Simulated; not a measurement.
# Au5Eu, PBE: a self-consistent calculation at fixed positions

Program: an electronic-structure code (development build), plane waves with its own PAW datasets. The cell is strained, with displaced atoms. It was generated, and needn't be a real material.

## Input

Lengths are in Å, energies in eV and positions fractional. Keys for the starting density, mixing and convergence are left out.

```yaml
crystal:
  lattice:
    - [5.633649, 0.123048, 0.102409]
    - [-2.710262, 4.878611, 0.039082]
    - [0.084025, 0.085539, 4.572933]
  atoms:
    - { symbol: Au, position: [0.327843, 0.671058, 0.988025] }
    - { symbol: Au, position: [0.687255, 0.35519, 0.988424] }
    - { symbol: Eu, position: [0.990538, 0.006686, 0.986235] }
    - { symbol: Au, position: [0.483956, 0.991659, 0.505175] }
    - { symbol: Au, position: [0.506644, 0.48673, 0.501465] }
    - { symbol: Au, position: [0.002044, 0.51383, 0.50571] }
kpoints:
  mp_grid: { grid: [4, 4, 4], shift: [0.0, 0.5, 0.5] }
magnetization:
  spin_polarized: false
scf:
  occupations: { method: fermi_dirac }
  lower_state_search: "off"
hamiltonian:
  pseudopotentials: { kind: paw }
  xc: pbe
basis:
  ecutwfc: 420
```

## Result

- Free energy: -74508.6801 eV per cell, -12418.1133 eV per atom (its zero depends on the PAW datasets)
- Energy extrapolated to zero smearing: -74508.1869 eV per cell
- Valence electrons: 112
- k-points at the start of the run: 32
- Spin: not polarised

Electrons near each atom are the smooth valence density's integral over a sphere (radii in Å: Au 1.40, Eu 1.40). The spheres may overlap, only waves up to 11 Å⁻¹ are summed, and the values aren't ionic charges.

| Atom | Electrons |
|---|---|
| Au 1 | 17.89 |
| Au 2 | 17.91 |
| Eu 3 | 14.63 |
| Au 4 | 17.89 |
| Au 5 | 17.92 |
| Au 6 | 17.91 |

Long-wave Fourier components of the smooth valence density, as the integral over the cell of the density times exp(-iG·r), in electrons:

| h k l | d, Å | Re | Im |
|---|---|---|---|
| 1 0 0 | 4.980 | -15.9 | 0.29 |
| 0 1 0 | 4.934 | -19.6 | 1.75 |
| 1 -1 0 | 4.801 | -19.0 | -3.10 |
| 0 0 1 | 4.569 | -2.56 | 4.54 |
| 1 0 1 | 3.452 | 12.6 | 2.15 |
| 0 1 1 | 3.414 | 9.28 | -0.28 |
| 1 -1 1 | 3.331 | 9.84 | 2.91 |
| 0 1 -1 | 3.294 | 9.29 | 0.27 |
| 1 -1 -1 | 3.289 | 9.78 | 4.54 |
| 1 0 -1 | 3.287 | 12.2 | 2.01 |
| 1 1 0 | 2.894 | 20.3 | -2.88 |
| 2 -1 0 | 2.813 | 19.8 | 3.95 |
| 1 -2 0 | 2.789 | 19.6 | 7.89 |
| 1 1 1 | 2.501 | 36.7 | -0.69 |

This state isn't known to be the ground state. Spin polarisation was switched off, and a magnetic state may lie much lower.
